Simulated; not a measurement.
# Er2As4Cr2, PBE +U: a self-consistent calculation at fixed positions

Program: an electronic-structure code (development build), plane waves with its own PAW datasets. The cell is a known structure type with other elements put in, at an estimated volume. It was generated, and needn't be a real material.

## Input

Lengths are in Å, energies in eV and positions fractional. Keys for the starting density, mixing and convergence are left out.

```yaml
crystal:
  lattice:
    - [3.89704506, 0.0, 0.0]
    - [0.0, 3.89704506, 0.0]
    - [0.0, 0.0, 9.88326985]
  atoms:
    - { symbol: Er, position: [0.25, 0.25, 0.23673], spin: 3.0 }
    - { symbol: Er, position: [0.75, 0.75, 0.76327], spin: -3.0 }
    - { symbol: As, position: [0.75, 0.25, 0.0] }
    - { symbol: As, position: [0.25, 0.75, 0.0] }
    - { symbol: As, position: [0.75, 0.75, 0.33681] }
    - { symbol: As, position: [0.25, 0.25, 0.66319] }
    - { symbol: Cr, position: [0.75, 0.25, 0.5], spin: 3.0 }
    - { symbol: Cr, position: [0.25, 0.75, 0.5], spin: -3.0 }
kpoints:
  mp_grid: { grid: [5, 5, 2], shift: [0.0, 0.0, 0.5] }
magnetization:
  spin_polarized: true
scf:
  occupations: { method: fermi_dirac }
hamiltonian:
  pseudopotentials: { kind: paw }
  xc: pbe
  hubbard:
    projectors: atomic
    sites:
      - { species: Cr, l: d, u_eff: 4.79 }
      - { species: Er, l: f, u_eff: 6.74 }
basis:
  ecutwfc: 420
```

## Result

- Free energy: -50352.8226 eV per cell, -6294.1028 eV per atom (its zero depends on the PAW datasets)
- Energy extrapolated to zero smearing: -50352.7799 eV per cell
- Valence electrons: 132
- k-points at the start of the run: 9
- Spin: collinear
- Total spin moment of the cell: about 0.0 μB

Electrons near each atom are the smooth valence density's integral over a sphere (radii in Å: Er 1.40, As 1.40, Cr 1.40). The spheres may overlap, only waves up to 11 Å⁻¹ are summed, and the values aren't ionic charges. The spin moments are the program's own, from other spheres that don't overlap.

| Atom | Electrons | Spin moment, μB |
|---|---|---|
| Er 1 | 19.85 | 3.02 |
| Er 2 | 19.85 | -3.02 |
| As 3 | 14.05 | -0.01 |
| As 4 | 14.05 | 0.01 |
| As 5 | 14.45 | -0.01 |
| As 6 | 14.45 | 0.01 |
| Cr 7 | 13.49 | 3.64 |
| Cr 8 | 13.49 | -3.64 |

Long-wave Fourier components of the smooth valence density, as its integral over the cell times exp(-iG·r), in electrons:

| h k l | d, Å | Re | Im |
|---|---|---|---|
| 0 0 1 | 9.883 | -9.49 | 0.00 |
| 0 0 2 | 4.942 | 1.32 | 0.00 |
| 0 1 1 | 3.625 | -12.6 | 0.00 |
| 0 1 -1 | 3.625 | 12.6 | 0.00 |
| 1 0 1 | 3.625 | -12.6 | 0.00 |
| 1 0 -1 | 3.625 | 12.6 | 0.00 |
| 0 0 3 | 3.294 | 15.0 | 0.00 |
| 0 1 2 | 3.060 | -22.9 | 0.00 |
| 0 1 -2 | 3.060 | 22.9 | 0.00 |
| 1 0 2 | 3.060 | -22.9 | 0.00 |
| 1 0 -2 | 3.060 | 22.9 | 0.00 |
| 1 1 0 | 2.756 | -9.25 | 0.00 |
| 1 -1 0 | 2.756 | 9.25 | 0.00 |
| 1 1 1 | 2.654 | 8.56 | 0.00 |

This state isn't known to be the ground state. An open f shell has many self-consistent states, and a run often ends in a higher one.
